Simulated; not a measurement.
# H6Rb2Cd, r2SCAN: a self-consistent calculation at fixed positions

Program: an electronic-structure code (development build), plane waves with its own PAW datasets. The cell is a crystal's, with a point defect. It was generated, and needn't be a real material.

## Input

Lengths are in Å, energies in eV and positions fractional. Keys for the starting density, mixing and convergence are left out.

```yaml
crystal:
  lattice:
    - [5.458681, 0.017207, 0.006054]
    - [0.02004, 6.401891, 0.029428]
    - [-2.583294, 0.028825, 8.029065]
  atoms:
    - { symbol: H, position: [0.887208, 0.248212, 0.625811] }
    - { symbol: H, position: [0.132391, 0.747375, 0.372498] }
    - { symbol: Rb, position: [0.184984, 0.755353, 0.77981] }
    - { symbol: Rb, position: [0.840874, 0.232215, 0.213385] }
    - { symbol: H, position: [0.689384, 0.443829, 0.815178] }
    - { symbol: H, position: [0.302902, 0.949546, 0.174544] }
    - { symbol: H, position: [0.287409, 0.545396, 0.162684] }
    - { symbol: H, position: [0.688871, 0.023652, 0.835207] }
    - { symbol: Cd, position: [0.766752, 0.247802, 0.752117] }
kpoints:
  mp_grid: { grid: [4, 3, 3], shift: [0.0, 0.0, 0.0] }
magnetization:
  spin_polarized: false
scf:
  occupations: { method: fermi_dirac }
  lower_state_search: "off"
hamiltonian:
  pseudopotentials: { kind: paw }
  xc: r2scan
basis:
  ecutwfc: 500
```

## Result

- Free energy: -14913.0868 eV per cell, -1657.0096 eV per atom (its zero depends on the PAW datasets)
- Energy extrapolated to zero smearing: -14912.9872 eV per cell
- Valence electrons: 44
- k-points at the start of the run: 19
- Spin: not polarised

Electrons near each atom are the smooth valence density's integral over a sphere (radii in Å: H 0.66, Rb 1.40, Cd 1.40). The spheres may overlap, only waves up to 11 Å⁻¹ are summed, and the values aren't ionic charges.

| Atom | Electrons |
|---|---|
| H 1 | 0.84 |
| H 2 | 0.46 |
| Rb 3 | 7.43 |
| Rb 4 | 7.43 |
| H 5 | 0.78 |
| H 6 | 0.47 |
| H 7 | 0.47 |
| H 8 | 0.67 |
| Cd 9 | 19.43 |

Long-wave Fourier components of the smooth valence density, as its integral over the cell times exp(-iG·r), in electrons:

| h k l | d, Å | Re | Im |
|---|---|---|---|
| 0 0 1 | 8.032 | 3.99 | 18.8 |
| 0 1 0 | 6.402 | 1.34 | -17.9 |
| 1 0 0 | 5.198 | 8.05 | 16.7 |
| 1 0 -1 | 5.138 | 9.78 | -0.47 |
| 0 1 1 | 5.029 | 6.99 | -0.65 |
| 0 1 -1 | 4.984 | -6.45 | -0.13 |
| 1 1 0 | 4.053 | 28.0 | -1.90 |
| 1 -1 0 | 4.018 | -27.1 | 3.22 |
| 0 0 2 | 4.016 | -27.9 | -0.06 |
| 1 1 -1 | 4.012 | 4.13 | -15.7 |
| 1 -1 -1 | 4.001 | -5.02 | 16.5 |
| 1 0 1 | 3.859 | -10.2 | 1.13 |
| 1 0 -2 | 3.786 | -7.40 | -13.9 |
| 0 1 2 | 3.416 | -5.23 | 14.3 |

This state isn't known to be the ground state.
